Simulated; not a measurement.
# Cr2O2Br2, r2SCAN +U: a self-consistent calculation at fixed positions

Program: an electronic-structure code (development build), plane waves with its own PAW datasets. The cell is strained, with displaced atoms. It was generated, and needn't be a real material.

## Input

Lengths are in Å, energies in eV and positions fractional. Keys for the starting density, mixing and convergence are left out.

```yaml
crystal:
  lattice:
    - [3.737282, 0.013479, 0.027999]
    - [0.011277, 3.120218, -0.017775]
    - [0.060593, -0.045977, 8.072519]
  atoms:
    - { symbol: Cr, position: [0.215152, 0.219855, 0.116585] }
    - { symbol: Cr, position: [0.639817, 0.733552, 0.879754] }
    - { symbol: O, position: [0.222087, 0.771576, 0.947152] }
    - { symbol: O, position: [0.722965, 0.191644, 0.045606] }
    - { symbol: Br, position: [0.230052, 0.713127, 0.315869] }
    - { symbol: Br, position: [0.730884, 0.279483, 0.691676] }
kpoints:
  mp_grid: { grid: [5, 6, 3], shift: [0.5, 0.5, 0.5] }
magnetization:
  spin_polarized: true
scf:
  occupations: { method: fermi_dirac }
hamiltonian:
  pseudopotentials: { kind: paw }
  xc: r2scan
  hubbard:
    projectors: all-electron-ortho-atomic
    sites: [{ species: Cr, l: d, u_eff: 3.34 }]
basis:
  ecutwfc: 500
```

## Result

- Free energy: -13486.5602 eV per cell, -2247.7600 eV per atom (its zero depends on the PAW datasets)
- Energy extrapolated to zero smearing: -13486.5602 eV per cell
- Valence electrons: 54
- k-points at the start of the run: 45
- Spin: collinear
- Total spin moment of the cell: about 6.0 μB

Electrons near each atom are the smooth valence density's integral over a sphere (radii in Å: Cr 1.40, O 0.95, Br 1.40). The spheres may overlap, only waves up to 11 Å⁻¹ are summed, and the values aren't ionic charges. The spin moments are the program's own, from other spheres that don't overlap.

| Atom | Electrons | Spin moment, μB |
|---|---|---|
| Cr 1 | 14.14 | 2.46 |
| Cr 2 | 14.86 | 2.06 |
| O 3 | 5.94 | 0.00 |
| O 4 | 5.83 | -0.01 |
| Br 5 | 6.43 | -0.01 |
| Br 6 | 6.53 | -0.01 |

Long-wave Fourier components of the smooth valence density, as its integral over the cell times exp(-iG·r), in electrons:

| h k l | d, Å | Re | Im |
|---|---|---|---|
| 0 0 1 | 8.071 | 25.5 | 0.58 |
| 0 0 2 | 4.036 | 4.00 | 0.74 |
| 1 0 0 | 3.737 | -4.41 | -2.10 |
| 1 0 1 | 3.411 | -18.4 | -7.56 |
| 1 0 -1 | 3.372 | 12.2 | 4.69 |
| 0 1 0 | 3.120 | 1.79 | 0.38 |
| 0 1 -1 | 2.921 | 12.9 | 2.00 |
| 0 1 1 | 2.899 | -6.70 | -1.91 |
| 1 0 2 | 2.763 | -7.26 | -6.64 |
| 1 0 -2 | 2.722 | 7.00 | 5.74 |
| 0 0 3 | 2.691 | -1.48 | -0.30 |
| 0 1 -2 | 2.482 | 25.3 | 2.65 |
| 0 1 2 | 2.455 | -20.4 | -3.08 |
| 1 1 0 | 2.404 | -2.41 | -6.25 |

This state isn't known to be the ground state.
